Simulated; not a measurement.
# Cr2O8V2, PBE +U: a self-consistent calculation at fixed positions

Program: an electronic-structure code (development build), plane waves with its own PAW datasets. The cell matches entry 1537316 of the Crystallography Open Database, at 1.034 times its volume per atom.

## Input

Lengths are in Å, energies in eV and positions fractional. Keys for the starting density, mixing and convergence are left out.

```yaml
crystal:
  lattice:
    - [2.81539688, 4.15028334, 0.0]
    - [2.81539688, -4.15028334, 0.0]
    - [0.0, 0.0, -6.04440631]
  atoms:
    - { symbol: Cr, position: [0.0, 0.0, 0.0], spin: 3.0 }
    - { symbol: Cr, position: [0.0, 0.0, 0.5], spin: -3.0 }
    - { symbol: O, position: [0.241, 0.759, 0.974] }
    - { symbol: O, position: [0.759, 0.241, 0.474] }
    - { symbol: O, position: [0.759, 0.241, 0.026] }
    - { symbol: O, position: [0.241, 0.759, 0.526] }
    - { symbol: O, position: [0.726, 0.776, 0.75] }
    - { symbol: O, position: [0.274, 0.224, 0.25] }
    - { symbol: O, position: [0.776, 0.726, 0.25] }
    - { symbol: O, position: [0.224, 0.274, 0.75] }
    - { symbol: V, position: [0.355, 0.645, 0.75], spin: 2.0 }
    - { symbol: V, position: [0.645, 0.355, 0.25], spin: -2.0 }
kpoints:
  mp_grid: { grid: [4, 4, 3], shift: [0.5, 0.5, 0.5] }
magnetization:
  spin_polarized: true
scf:
  occupations: { method: fermi_dirac, width: 0.0195 }
hamiltonian:
  pseudopotentials: { kind: paw }
  xc: pbe
  hubbard:
    projectors: all-electron-ortho-atomic
    sites:
      - { species: Cr, l: d, u: 5.61, j: 0.59 }
      - { species: V, l: d, u: 3.73, j: 0.67 }
basis:
  ecutwfc: 420
```

## Result

- Free energy: -17114.1187 eV per cell, -1426.1766 eV per atom (its zero depends on the PAW datasets)
- Energy extrapolated to zero smearing: -17114.1187 eV per cell
- Valence electrons: 102
- k-points at the start of the run: 16
- Spin: collinear
- Total spin moment of the cell: about 0.0 μB

Electrons near each atom are the smooth valence density's integral over a sphere (radii in Å: Cr 1.40, O 0.95, V 1.40). The spheres may overlap, only waves up to 11 Å⁻¹ are summed, and the values aren't ionic charges. The spin moments are the program's own, from other spheres that don't overlap.

| Atom | Electrons | Spin moment, μB |
|---|---|---|
| Cr 1 | 13.49 | 2.47 |
| Cr 2 | 13.49 | -2.47 |
| O 3 | 5.76 | -0.02 |
| O 4 | 5.76 | 0.02 |
| O 5 | 5.76 | -0.02 |
| O 6 | 5.76 | 0.02 |
| O 7 | 5.78 | 0.00 |
| O 8 | 5.78 | 0.00 |
| O 9 | 5.78 | 0.00 |
| O 10 | 5.78 | 0.00 |
| V 11 | 15.08 | 0.00 |
| V 12 | 15.08 | 0.00 |

Long-wave Fourier components of the smooth valence density, as its integral over the cell times exp(-iG·r), in electrons:

| h k l | d, Å | Re | Im |
|---|---|---|---|
| 0 1 0 | 4.660 | 11.4 | 0.00 |
| 1 0 0 | 4.660 | 11.4 | 0.00 |
| 1 -1 0 | 4.150 | 15.7 | 0.00 |
| 0 1 1 | 3.690 | -17.8 | 0.00 |
| 0 1 -1 | 3.690 | 17.8 | 0.00 |
| 1 0 1 | 3.690 | 17.8 | 0.00 |
| 1 0 -1 | 3.690 | -17.8 | 0.00 |
| 1 -1 1 | 3.421 | -22.7 | 0.00 |
| 1 -1 -1 | 3.421 | 22.7 | 0.00 |
| 0 0 2 | 3.022 | 0.93 | 0.00 |
| 1 1 0 | 2.815 | 33.0 | 0.00 |
| 0 1 2 | 2.536 | 26.0 | 0.00 |
| 0 1 -2 | 2.536 | 26.0 | 0.00 |
| 1 0 2 | 2.536 | 26.0 | 0.00 |

This state isn't known to be the ground state.
